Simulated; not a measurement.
# W2O2Cl8, a composed functional: a self-consistent calculation at fixed positions

Program: an electronic-structure code (development build), plane waves with its own PAW datasets. The cell matches entry 1537407 of the Crystallography Open Database, at 0.973 times its volume per atom.

## Input

Lengths are in Å, energies in eV and positions fractional. Keys for the starting density, mixing and convergence are left out.

```yaml
crystal:
  lattice:
    - [0.0, 0.0, 3.95900049]
    - [8.40358553, 0.0, 0.0]
    - [0.0, 8.40358553, 0.0]
  atoms:
    - { symbol: W, position: [0.0, 0.0, 0.0] }
    - { symbol: W, position: [0.5, 0.5, 0.5] }
    - { symbol: O, position: [0.045, 0.5, 0.5] }
    - { symbol: O, position: [0.545, 0.0, 0.0] }
    - { symbol: Cl, position: [0.0789, 0.0669, 0.2584] }
    - { symbol: Cl, position: [0.5789, 0.5669, 0.7584] }
    - { symbol: Cl, position: [0.0789, 0.7416, 0.0669] }
    - { symbol: Cl, position: [0.5789, 0.2416, 0.5669] }
    - { symbol: Cl, position: [0.0789, 0.9331, 0.7416] }
    - { symbol: Cl, position: [0.5789, 0.4331, 0.2416] }
    - { symbol: Cl, position: [0.0789, 0.2584, 0.9331] }
    - { symbol: Cl, position: [0.5789, 0.7584, 0.4331] }
kpoints:
  mp_grid: { grid: [5, 2, 2], shift: [0.5, 0.0, 0.0] }
magnetization:
  spin_polarized: true
scf:
  occupations: { method: fermi_dirac }
hamiltonian:
  pseudopotentials: { kind: paw }
  xc:
    exchange: { pbe: { weight: 1.0, kappa: 0.614, mu: 0.2637 } }
    correlation: { pbe: 1.0 }
basis:
  ecutwfc: 420
```

## Result

- Free energy: -30709.0950 eV per cell, -2559.0912 eV per atom (its zero depends on the PAW datasets)
- Energy extrapolated to zero smearing: -30709.0949 eV per cell
- Valence electrons: 96
- k-points at the start of the run: 9
- Spin: collinear, with every site's spin moment under 0.01 μB

Electrons near each atom are the smooth valence density's integral over a sphere (radii in Å: W 1.40, O 0.95, Cl 1.28). The spheres may overlap, only waves up to 11 Å⁻¹ are summed, and the values aren't ionic charges.

| Atom | Electrons |
|---|---|
| W 1 | 12.95 |
| W 2 | 12.95 |
| O 3 | 5.73 |
| O 4 | 5.73 |
| Cl 5 | 6.25 |
| Cl 6 | 6.25 |
| Cl 7 | 6.25 |
| Cl 8 | 6.25 |
| Cl 9 | 6.25 |
| Cl 10 | 6.25 |
| Cl 11 | 6.25 |
| Cl 12 | 6.25 |

Long-wave Fourier components of the smooth valence density, as its integral over the cell times exp(-iG·r), in electrons:

| h k l | d, Å | Re | Im |
|---|---|---|---|
| 0 1 1 | 5.942 | 31.6 | 0.00 |
| 0 1 -1 | 5.942 | 31.6 | 0.00 |
| 0 0 2 | 4.202 | 22.7 | 0.00 |
| 0 2 0 | 4.202 | 22.7 | 0.00 |
| 1 0 1 | 3.582 | 20.6 | -4.26 |
| 1 0 -1 | 3.582 | 20.6 | -4.26 |
| 1 1 0 | 3.582 | 20.6 | -4.26 |
| 1 -1 0 | 3.582 | 20.6 | -4.26 |
| 0 2 2 | 2.971 | 4.44 | 0.00 |
| 0 2 -2 | 2.971 | 4.44 | 0.00 |
| 1 1 2 | 2.726 | 3.03 | 3.36 |
| 1 1 -2 | 2.726 | -13.2 | 12.1 |
| 1 2 1 | 2.726 | -13.2 | 12.1 |
| 1 2 -1 | 2.726 | 3.03 | 3.36 |

This state isn't known to be the ground state.
